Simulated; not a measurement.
# Be4O4, PBE: a self-consistent calculation at fixed positions

Program: an electronic-structure code (development build), plane waves with its own PAW datasets. The cell is strained, with displaced atoms. It was generated, and needn't be a real material.

## Input

Lengths are in Å, energies in eV and positions fractional. Keys for the starting density, mixing and convergence are left out.

```yaml
crystal:
  lattice:
    - [4.057135, 2.34143, 0.003393]
    - [-1.351921, 2.340638, 0.000675]
    - [0.002205, 0.002538, 4.383494]
  atoms:
    - { symbol: Be, position: [0.14797, 0.533396, 0.974946] }
    - { symbol: Be, position: [0.629236, 0.01125, 0.003196] }
    - { symbol: Be, position: [0.341295, 0.940151, 0.487888] }
    - { symbol: Be, position: [0.82883, 0.492273, 0.497747] }
    - { symbol: O, position: [0.149289, 0.497612, 0.405256] }
    - { symbol: O, position: [0.655203, 0.977081, 0.366646] }
    - { symbol: O, position: [0.324861, 0.059725, 0.891843] }
    - { symbol: O, position: [0.848889, 0.514231, 0.863991] }
kpoints:
  mp_grid: { grid: [4, 7, 4], shift: [0.0, 0.5, 0.5] }
magnetization:
  spin_polarized: false
scf:
  occupations: { method: cold, width: 0.0335 }
  lower_state_search: "off"
hamiltonian:
  pseudopotentials: { kind: paw }
  xc: pbe
basis:
  ecutwfc: 420
```

## Result

- Free energy: -2651.7049 eV per cell, -331.4631 eV per atom (its zero depends on the PAW datasets)
- Energy extrapolated to zero smearing: -2651.7049 eV per cell
- Valence electrons: 32
- k-points at the start of the run: 56
- Spin: not polarised

Electrons near each atom are the smooth valence density's integral over a sphere (radii in Å: Be 1.31, O 0.95). The spheres may overlap, only waves up to 11 Å⁻¹ are summed, and the values aren't ionic charges.

| Atom | Electrons |
|---|---|
| Be 1 | 4.74 |
| Be 2 | 4.34 |
| Be 3 | 4.40 |
| Be 4 | 4.72 |
| O 5 | 5.93 |
| O 6 | 5.96 |
| O 7 | 5.97 |
| O 8 | 5.94 |

Long-wave Fourier components of the smooth valence density, as the integral over the cell of the density times exp(-iG·r), in electrons:

| h k l | d, Å | Re | Im |
|---|---|---|---|
| 1 0 0 | 4.684 | 0.75 | -0.36 |
| 0 0 1 | 4.383 | -0.35 | 0.47 |
| 1 0 1 | 3.203 | 0.12 | 0.98 |
| 1 0 -1 | 3.198 | -0.98 | -1.51 |
| 0 1 0 | 2.703 | -0.34 | -0.44 |
| 2 0 0 | 2.342 | -6.21 | -0.50 |
| 1 -1 0 | 2.342 | -6.79 | -0.58 |
| 1 1 0 | 2.341 | -10.5 | 0.40 |
| 0 1 1 | 2.301 | 1.89 | -2.54 |
| 0 1 -1 | 2.300 | -0.07 | 0.11 |
| 0 0 2 | 2.192 | 1.92 | 13.7 |
| 2 0 1 | 2.067 | -8.36 | 7.62 |
| 1 1 1 | 2.066 | 6.10 | -6.97 |
| 1 -1 1 | 2.066 | 8.92 | -7.43 |

This state isn't known to be the ground state.
